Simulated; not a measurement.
# In4Nb4O16, PBE: a self-consistent calculation at fixed positions

Program: an electronic-structure code (development build), plane waves with its own PAW datasets. The cell is disordered. It was generated, and needn't be a real material.

## Input

Lengths are in Å, energies in eV and positions fractional. Keys for the starting density, mixing and convergence are left out.

```yaml
crystal:
  lattice:
    - [5.227376, 1.014727, 0.44928]
    - [-1.359691, 7.378202, 0.874382]
    - [-0.792409, -1.213855, 7.465564]
  atoms:
    - { symbol: In, position: [0.454678, 0.654035, 0.677481] }
    - { symbol: In, position: [0.396814, 0.249939, 0.66659] }
    - { symbol: In, position: [0.780207, 0.590214, 0.113469] }
    - { symbol: In, position: [0.743319, 0.89728, 0.494049] }
    - { symbol: Nb, position: [0.17586, 0.46772, 0.375699] }
    - { symbol: Nb, position: [0.675943, 0.035981, 0.132029] }
    - { symbol: Nb, position: [0.269417, 0.746392, 0.036677] }
    - { symbol: Nb, position: [0.908915, 0.148096, 0.786399] }
    - { symbol: O, position: [0.08265, 0.906745, 0.291804] }
    - { symbol: O, position: [0.852109, 0.605009, 0.564038] }
    - { symbol: O, position: [0.136609, 0.416009, 0.051468] }
    - { symbol: O, position: [0.272571, 0.106576, 0.290169] }
    - { symbol: O, position: [0.088635, 0.181492, 0.095038] }
    - { symbol: O, position: [0.528466, 0.358767, 0.19559] }
    - { symbol: O, position: [0.165575, 0.49177, 0.827435] }
    - { symbol: O, position: [0.161762, 0.968484, 0.567507] }
    - { symbol: O, position: [0.560957, 0.439278, 0.887082] }
    - { symbol: O, position: [0.684052, 0.436711, 0.430349] }
    - { symbol: O, position: [0.319502, 0.042375, 0.909396] }
    - { symbol: O, position: [0.538495, 0.950584, 0.755247] }
    - { symbol: O, position: [0.738353, 0.806111, 0.895346] }
    - { symbol: O, position: [0.391177, 0.265, 0.990157] }
    - { symbol: O, position: [0.506776, 0.687791, 0.328492] }
    - { symbol: O, position: [0.54981, 0.218263, 0.387861] }
kpoints:
  mp_grid: { grid: [4, 3, 3], shift: [0.0, 0.0, 0.0] }
magnetization:
  spin_polarized: false
scf:
  occupations: { method: fermi_dirac }
  lower_state_search: "off"
hamiltonian:
  pseudopotentials: { kind: paw }
  xc: pbe
basis:
  ecutwfc: 420
```

## Result

- Free energy: -49630.3036 eV per cell, -2067.9293 eV per atom (its zero depends on the PAW datasets)
- Energy extrapolated to zero smearing: -49630.0472 eV per cell
- Valence electrons: 200
- k-points at the start of the run: 19
- Spin: not polarised

Electrons near each atom are the smooth valence density's integral over a sphere (radii in Å: In 1.40, Nb 1.40, O 0.95). The spheres may overlap, only waves up to 11 Å⁻¹ are summed, and the values aren't ionic charges.

| Atom | Electrons |
|---|---|
| In 1 | 11.41 |
| In 2 | 11.49 |
| In 3 | 11.47 |
| In 4 | 11.41 |
| Nb 5 | 10.82 |
| Nb 6 | 10.85 |
| Nb 7 | 10.87 |
| Nb 8 | 10.89 |
| O 9 | 5.38 |
| O 10 | 5.45 |
| O 11 | 5.42 |
| O 12 | 5.34 |
| O 13 | 5.40 |
| O 14 | 5.46 |
| O 15 | 5.42 |
| O 16 | 5.40 |
| O 17 | 5.50 |
| O 18 | 5.37 |
| O 19 | 5.48 |
| O 20 | 5.48 |
| O 21 | 5.45 |
| O 22 | 5.40 |
| O 23 | 5.48 |
| O 24 | 5.45 |

Long-wave Fourier components of the smooth valence density, as its integral over the cell times exp(-iG·r), in electrons:

| h k l | d, Å | Re | Im |
|---|---|---|---|
| 0 0 1 | 7.594 | 8.06 | -1.99 |
| 0 1 0 | 7.550 | -1.40 | -4.49 |
| 0 1 -1 | 5.415 | -1.58 | -10.8 |
| 1 0 0 | 5.336 | -23.9 | -4.72 |
| 0 1 1 | 5.295 | 0.08 | 0.13 |
| 1 0 -1 | 4.471 | 0.29 | -0.06 |
| 1 1 0 | 4.395 | -10.7 | 7.88 |
| 1 -1 0 | 4.321 | 18.0 | 2.92 |
| 1 0 1 | 4.268 | 5.45 | -14.2 |
| 1 1 -1 | 3.896 | -4.28 | -5.27 |
| 1 -1 -1 | 3.800 | 5.44 | 0.37 |
| 0 0 2 | 3.797 | 2.05 | -4.47 |
| 0 2 0 | 3.775 | 9.39 | -7.86 |
| 1 1 1 | 3.718 | 1.53 | -3.60 |

This state isn't known to be the ground state.
